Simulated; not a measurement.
# CuKCs2F6, r2SCAN: a self-consistent calculation at fixed positions

Program: an electronic-structure code (development build), plane waves with its own PAW datasets. The cell is a crystal's, with a point defect. It was generated, and needn't be a real material.

## Input

Lengths are in Å, energies in eV and positions fractional. Keys for the starting density, mixing and convergence are left out.

```yaml
crystal:
  lattice:
    - [0.026545, 4.680118, 4.349937]
    - [4.528123, -0.055699, 4.432181]
    - [4.440376, 4.674615, 0.032048]
  atoms:
    - { symbol: Cu, position: [0.980082, 0.971908, 0.04838] }
    - { symbol: K, position: [0.542954, 0.475812, 0.476311] }
    - { symbol: Cs, position: [0.255984, 0.286949, 0.187523] }
    - { symbol: Cs, position: [0.717031, 0.731792, 0.772115] }
    - { symbol: F, position: [0.199854, 0.215901, 0.771831] }
    - { symbol: F, position: [0.796127, 0.769489, 0.186325] }
    - { symbol: F, position: [0.807915, 0.171854, 0.228292] }
    - { symbol: F, position: [0.225324, 0.788177, 0.79391] }
    - { symbol: F, position: [0.20488, 0.794688, 0.189183] }
    - { symbol: F, position: [0.803735, 0.235236, 0.749898] }
kpoints:
  mp_grid: { grid: [4, 4, 4], shift: [0.5, 0.5, 0.0] }
magnetization:
  spin_polarized: false
scf:
  occupations: { method: fermi_dirac }
  lower_state_search: "off"
hamiltonian:
  pseudopotentials: { kind: paw }
  xc: r2scan
basis:
  ecutwfc: 500
```

## Result

- Free energy: -24409.9767 eV per cell, -2440.9977 eV per atom (its zero depends on the PAW datasets)
- Energy extrapolated to zero smearing: -24409.8490 eV per cell
- Valence electrons: 88
- k-points at the start of the run: 32
- Spin: not polarised

Electrons near each atom are the smooth valence density's integral over a sphere (radii in Å: Cu 1.40, K 1.40, Cs 1.40, F 0.96). The spheres may overlap, only waves up to 11 Å⁻¹ are summed, and the values aren't ionic charges.

| Atom | Electrons |
|---|---|
| Cu 1 | 20.33 |
| K 2 | 7.88 |
| Cs 3 | 6.70 |
| Cs 4 | 6.69 |
| F 5 | 6.68 |
| F 6 | 6.79 |
| F 7 | 6.79 |
| F 8 | 6.68 |
| F 9 | 6.78 |
| F 10 | 6.68 |

Long-wave Fourier components of the smooth valence density, as the integral over the cell of the density times exp(-iG·r), in electrons:

| h k l | d, Å | Re | Im |
|---|---|---|---|
| 0 1 0 | 5.297 | 16.9 | 2.38 |
| 1 1 1 | 5.213 | 20.8 | 0.45 |
| 1 0 0 | 5.165 | 19.8 | 3.40 |
| 0 0 1 | 5.158 | 20.7 | -4.72 |
| 1 0 1 | 4.705 | 26.5 | -8.25 |
| 0 1 1 | 4.470 | 26.6 | 2.09 |
| 1 1 0 | 4.374 | 25.9 | 1.83 |
| 1 -1 0 | 3.262 | 18.8 | -0.92 |
| 0 1 -1 | 3.221 | 14.9 | 11.7 |
| 1 1 2 | 3.219 | 16.9 | 0.55 |
| 2 1 1 | 3.186 | 18.3 | -2.06 |
| 1 2 1 | 3.167 | 18.2 | 0.67 |
| 1 0 -1 | 3.087 | 15.2 | 2.69 |
| 1 -1 1 | 2.830 | 8.96 | -6.02 |

This state isn't known to be the ground state.
